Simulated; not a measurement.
# U4, PBE +U: a self-consistent calculation at fixed positions

Program: an electronic-structure code (development build), plane waves with its own PAW datasets. The cell matches entry 4124712 of the Crystallography Open Database, at 1.005 times its volume per atom.

## Input

Lengths are in Å, energies in eV and positions fractional. Keys for the starting density, mixing and convergence are left out.

```yaml
crystal:
  lattice:
    - [2.86256275, 0.0, 0.0]
    - [1.43128138, -2.94269047, -4.96291058]
    - [1.43128138, 2.94269047, -4.96291058]
  atoms:
    - { symbol: U, position: [0.125, 0.77, 0.98], spin: 2.0 }
    - { symbol: U, position: [0.625, 0.27, 0.48], spin: 2.0 }
    - { symbol: U, position: [0.375, 0.73, 0.52], spin: 2.0 }
    - { symbol: U, position: [0.875, 0.23, 0.02], spin: 2.0 }
kpoints:
  mp_grid: { grid: [6, 4, 4], shift: [0.5, 0.5, 0.5] }
magnetization:
  spin_polarized: true
scf:
  occupations: { method: methfessel_paxton, width: 0.0143 }
hamiltonian:
  pseudopotentials: { kind: paw }
  xc: pbe
  hubbard:
    projectors: all-electron-ortho-atomic
    sites: [{ species: U, l: f, u_eff: 4.48 }]
basis:
  ecutwfc: 420
```

## Result

- Free energy: -56346.4639 eV per cell, -14086.6160 eV per atom (its zero depends on the PAW datasets)
- Energy extrapolated to zero smearing: -56346.4639 eV per cell
- Valence electrons: 56
- k-points at the start of the run: 48 (the crystal's symmetry wasn't imposed)
- Spin: collinear
- Total spin moment of the cell: about 0.0 μB

Electrons near each atom are the smooth valence density's integral over a sphere (radii in Å: U 1.40). The spheres may overlap, only waves up to 11 Å⁻¹ are summed, and the values aren't ionic charges. The spin moments are the program's own, from other spheres that don't overlap.

| Atom | Electrons | Spin moment, μB |
|---|---|---|
| U 1 | 11.53 | 1.85 |
| U 2 | 11.53 | 1.85 |
| U 3 | 11.53 | -1.87 |
| U 4 | 11.53 | -1.87 |

Long-wave Fourier components of the smooth valence density, as the integral over the cell of the density times exp(-iG·r), in electrons:

| h k l | d, Å | Re | Im |
|---|---|---|---|
| 0 1 -1 | 2.943 | 5.40 | 0.00 |
| 1 0 1 | 2.574 | 12.8 | 0.00 |
| 1 1 0 | 2.574 | 12.8 | 0.00 |
| 0 0 2 | 2.531 | 14.9 | 0.00 |
| 0 2 0 | 2.531 | -14.9 | 0.00 |
| 0 2 2 | 2.482 | -14.6 | 0.00 |
| 1 1 2 | 2.285 | 7.20 | 0.00 |
| 1 2 1 | 2.285 | -7.20 | 0.00 |
| 1 0 -1 | 2.285 | 7.19 | 0.00 |
| 1 -1 0 | 2.285 | -7.19 | 0.00 |
| 0 1 3 | 1.897 | -1.45 | 0.00 |
| 0 3 1 | 1.897 | -1.45 | 0.00 |
| 1 2 3 | 1.786 | -3.43 | 0.00 |
| 1 3 2 | 1.786 | -3.43 | 0.00 |

This state isn't known to be the ground state. An open f shell has many self-consistent states, and a run often ends in a higher one.
